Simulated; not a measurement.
# PtMn3NSb2Na2Ti2O, PBE +U: a self-consistent calculation at fixed positions

Program: an electronic-structure code (development build), plane waves with its own PAW datasets. The cell is a stack of two films. It was generated, and needn't be a real material.

## Input

Lengths are in Å, energies in eV and positions fractional. Keys for the starting density, mixing and convergence are left out.

```yaml
crystal:
  lattice:
    - [4.088867, -0.028215, -0.071131]
    - [-0.028215, 4.008995, -0.030203]
    - [-0.226896, -0.096343, 13.1078]
  atoms:
    - { symbol: Pt, position: [0.625119, 0.456008, 0.220026] }
    - { symbol: Mn, position: [0.089142, 0.929237, 0.220863], spin: 4.5 }
    - { symbol: Mn, position: [0.607588, 0.975906, 0.075391], spin: 4.5 }
    - { symbol: Mn, position: [0.073967, 0.469607, 0.071853], spin: 4.5 }
    - { symbol: "N", position: [0.109328, 0.975725, 0.072527] }
    - { symbol: Sb, position: [0.377451, 0.194401, 0.467094] }
    - { symbol: Sb, position: [0.369035, 0.179489, 0.792908] }
    - { symbol: Na, position: [0.857352, 0.669789, 0.871986] }
    - { symbol: Na, position: [0.843733, 0.648557, 0.389403] }
    - { symbol: Ti, position: [0.868064, 0.185052, 0.637065], spin: 1.0 }
    - { symbol: Ti, position: [0.349393, 0.668395, 0.632998], spin: 1.0 }
    - { symbol: O, position: [0.847264, 0.662273, 0.632307] }
kpoints:
  mp_grid: { grid: [5, 5, 2], shift: [0.5, 0.5, 0.5] }
magnetization:
  spin_polarized: true
scf:
  occupations: { method: gaussian, width: 0.1023 }
hamiltonian:
  pseudopotentials: { kind: paw }
  xc: pbe
  hubbard:
    projectors: all-electron-ortho-atomic
    sites:
      - { species: Mn, l: d, u_eff: 6.06 }
      - { species: Ti, l: d, u_eff: 4.65 }
basis:
  ecutwfc: 420
```

## Result

- Free energy: -46101.8580 eV per cell, -3841.8215 eV per atom (its zero depends on the PAW datasets)
- Energy extrapolated to zero smearing: -46101.8492 eV per cell
- Valence electrons: 146
- k-points at the start of the run: 25
- Spin: collinear
- Total spin moment of the cell: about 7.4 μB

Electrons near each atom are the smooth valence density's integral over a sphere (radii in Å: Pt 1.40, Mn 1.40, N 1.02, Sb 1.40, Na 1.40, Ti 1.40, O 0.95). The spheres may overlap, only waves up to 11 Å⁻¹ are summed, and the values aren't ionic charges. The spin moments are the program's own, from other spheres that don't overlap.

| Atom | Electrons | Spin moment, μB |
|---|---|---|
| Pt 1 | 17.04 | 0.10 |
| Mn 2 | 14.26 | 3.86 |
| Mn 3 | 14.36 | 3.89 |
| Mn 4 | 14.46 | -3.75 |
| N 5 | 5.06 | 0.01 |
| Sb 6 | 13.23 | -0.17 |
| Sb 7 | 13.31 | -0.13 |
| Na 8 | 8.36 | -0.01 |
| Na 9 | 8.57 | 0.01 |
| Ti 10 | 11.19 | 0.83 |
| Ti 11 | 11.08 | 0.91 |
| O 12 | 5.83 | -0.07 |

Long-wave Fourier components of the smooth valence density, as its integral over the cell times exp(-iG·r), in electrons:

| h k l | d, Å | Re | Im |
|---|---|---|---|
| 0 0 1 | 13.101 | 6.18 | -13.3 |
| 0 0 2 | 6.550 | -9.77 | -34.3 |
| 0 0 3 | 4.367 | -9.03 | -8.71 |
| 1 0 0 | 4.087 | 2.05 | 2.40 |
| 0 1 0 | 4.008 | -1.09 | -2.40 |
| 1 0 -1 | 3.941 | 1.17 | 6.82 |
| 1 0 1 | 3.863 | 13.7 | -2.00 |
| 0 1 -1 | 3.849 | -1.27 | 3.24 |
| 0 1 1 | 3.817 | 9.29 | 6.30 |
| 1 0 -2 | 3.523 | 1.87 | 1.88 |
| 0 1 -2 | 3.442 | 1.55 | 1.83 |
| 1 0 2 | 3.414 | 0.84 | -7.73 |
| 0 1 2 | 3.396 | 3.53 | -4.58 |
| 0 0 4 | 3.275 | -12.2 | -3.82 |

This state isn't known to be the ground state.
